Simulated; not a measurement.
# S2F8Zn4, a composed functional: a self-consistent calculation at fixed positions

Program: an electronic-structure code (development build), plane waves with its own PAW datasets. The cell is a known structure type with other elements put in, at an estimated volume. It was generated, and needn't be a real material.

## Input

Lengths are in Å, energies in eV and positions fractional. Keys for the starting density, mixing and convergence are left out.

```yaml
crystal:
  lattice:
    - [-5.756275, 0.0, 0.0]
    - [2.878137, 0.0, 5.076864]
    - [2.878137, 6.290091, 0.0]
  atoms:
    - { symbol: S, position: [0.125, 0.25, 0.25] }
    - { symbol: S, position: [0.875, 0.75, 0.75] }
    - { symbol: F, position: [0.2875, 0.4224, 0.1142] }
    - { symbol: F, position: [0.1349, 0.4224, 0.3858] }
    - { symbol: F, position: [0.2509, 0.0776, 0.3858] }
    - { symbol: F, position: [0.8267, 0.0776, 0.1142] }
    - { symbol: F, position: [0.7125, 0.5776, 0.8858] }
    - { symbol: F, position: [0.8651, 0.5776, 0.6142] }
    - { symbol: F, position: [0.7491, 0.9224, 0.6142] }
    - { symbol: F, position: [0.1733, 0.9224, 0.8858] }
    - { symbol: Zn, position: [0.4437, 0.8874, 0.25] }
    - { symbol: Zn, position: [0.8063, 0.6126, 0.25] }
    - { symbol: Zn, position: [0.5563, 0.1126, 0.75] }
    - { symbol: Zn, position: [0.1937, 0.3874, 0.75] }
kpoints:
  mp_grid: { grid: [4, 4, 3], shift: [0.0, 0.5, 0.0] }
magnetization:
  spin_polarized: false
scf:
  occupations: { method: fermi_dirac }
  lower_state_search: "off"
hamiltonian:
  pseudopotentials: { kind: paw }
  xc: { exchange: r2scan, correlation: pbe }
basis:
  ecutwfc: 500
```

## Result

- Free energy: -21553.1597 eV per cell, -1539.5114 eV per atom (its zero depends on the PAW datasets)
- Energy extrapolated to zero smearing: -21553.1310 eV per cell
- Valence electrons: 116
- k-points at the start of the run: 16
- Spin: not polarised

Electrons near each atom are the smooth valence density's integral over a sphere (radii in Å: S 1.32, F 0.96, Zn 1.40). The spheres may overlap, only waves up to 11 Å⁻¹ are summed, and the values aren't ionic charges.

| Atom | Electrons |
|---|---|
| S 1 | 10.79 |
| S 2 | 10.79 |
| F 3 | 6.97 |
| F 4 | 6.97 |
| F 5 | 6.97 |
| F 6 | 6.97 |
| F 7 | 6.97 |
| F 8 | 6.97 |
| F 9 | 6.97 |
| F 10 | 6.97 |
| Zn 11 | 11.15 |
| Zn 12 | 11.15 |
| Zn 13 | 11.15 |
| Zn 14 | 11.15 |

Long-wave Fourier components of the smooth valence density, as its integral over the cell times exp(-iG·r), in electrons:

| h k l | d, Å | Re | Im |
|---|---|---|---|
| 1 -1 -1 | 4.652 | -4.30 | 0.00 |
| 1 0 0 | 4.652 | 4.30 | 0.00 |
| 1 0 -1 | 4.652 | 4.30 | 0.00 |
| 1 -1 0 | 4.652 | 4.30 | 0.00 |
| 0 1 -1 | 3.951 | -3.87 | 0.00 |
| 0 1 1 | 3.951 | 3.87 | 0.00 |
| 1 -1 1 | 3.215 | 10.0 | 0.00 |
| 1 0 -2 | 3.215 | -10.0 | 0.00 |
| 1 -1 -2 | 3.215 | -10.0 | 0.00 |
| 1 0 1 | 3.215 | -10.0 | 0.00 |
| 0 0 2 | 3.145 | -34.2 | 0.00 |
| 1 1 0 | 2.842 | -34.1 | 0.00 |
| 1 1 -1 | 2.842 | 34.1 | 0.00 |
| 1 -2 0 | 2.842 | -34.1 | 0.00 |

This state isn't known to be the ground state.
